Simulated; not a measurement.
# Sr2F2Bi2S4, r2SCAN: a self-consistent calculation at fixed positions

Program: an electronic-structure code (development build), plane waves with its own PAW datasets. The cell is strained, with displaced atoms. It was generated, and needn't be a real material.

## Input

Lengths are in Å, energies in eV and positions fractional. Keys for the starting density, mixing and convergence are left out.

```yaml
crystal:
  lattice:
    - [4.154076, 0.019628, 0.052516]
    - [0.019628, 4.056616, 0.03041]
    - [0.177853, 0.102985, 14.065066]
  atoms:
    - { symbol: Sr, position: [0.171216, 0.312802, 0.115005] }
    - { symbol: Sr, position: [0.691754, 0.754657, 0.913446] }
    - { symbol: F, position: [0.74142, 0.221001, 0.990348] }
    - { symbol: F, position: [0.218267, 0.742915, 0.006687] }
    - { symbol: Bi, position: [0.244483, 0.299302, 0.64586] }
    - { symbol: Bi, position: [0.72161, 0.673593, 0.377905] }
    - { symbol: S, position: [0.271642, 0.22944, 0.379981] }
    - { symbol: S, position: [0.733186, 0.744103, 0.611796] }
    - { symbol: S, position: [0.212385, 0.289219, 0.81887] }
    - { symbol: S, position: [0.811757, 0.727508, 0.196029] }
kpoints:
  mp_grid: { grid: [4, 5, 2], shift: [0.5, 0.0, 0.5] }
magnetization:
  spin_polarized: false
scf:
  occupations: { method: fermi_dirac }
  lower_state_search: "off"
hamiltonian:
  pseudopotentials: { kind: paw }
  xc: r2scan
basis:
  ecutwfc: 500
```

## Result

- Free energy: -37187.9660 eV per cell, -3718.7966 eV per atom (its zero depends on the PAW datasets)
- Energy extrapolated to zero smearing: -37187.9658 eV per cell
- Valence electrons: 88
- k-points at the start of the run: 20
- Spin: not polarised

Electrons near each atom are the smooth valence density's integral over a sphere (radii in Å: Sr 1.40, F 0.96, Bi 1.40, S 1.32). The spheres may overlap, only waves up to 11 Å⁻¹ are summed, and the values aren't ionic charges.

| Atom | Electrons |
|---|---|
| Sr 1 | 8.12 |
| Sr 2 | 8.11 |
| F 3 | 6.77 |
| F 4 | 6.77 |
| Bi 5 | 12.67 |
| Bi 6 | 12.62 |
| S 7 | 5.26 |
| S 8 | 5.22 |
| S 9 | 5.36 |
| S 10 | 5.43 |

Long-wave Fourier components of the smooth valence density, as the integral over the cell of the density times exp(-iG·r), in electrons:

| h k l | d, Å | Re | Im |
|---|---|---|---|
| 0 0 1 | 14.061 | 5.74 | -0.22 |
| 0 0 2 | 7.030 | 9.13 | 0.55 |
| 0 0 3 | 4.687 | 22.8 | -0.83 |
| 1 0 0 | 4.153 | 1.71 | 0.14 |
| 0 1 0 | 4.056 | -10.2 | 0.03 |
| 1 0 1 | 4.010 | 13.2 | -2.67 |
| 1 0 -1 | 3.956 | -5.44 | 1.58 |
| 0 1 1 | 3.913 | 12.8 | 1.83 |
| 0 1 -1 | 3.882 | -5.72 | -1.60 |
| 1 0 2 | 3.616 | -19.0 | -2.22 |
| 1 0 -2 | 3.537 | 15.7 | 11.3 |
| 0 1 2 | 3.536 | -11.8 | 5.53 |
| 0 0 4 | 3.515 | -19.7 | 8.08 |
| 0 1 -2 | 3.491 | 15.9 | 3.29 |

This state isn't known to be the ground state.
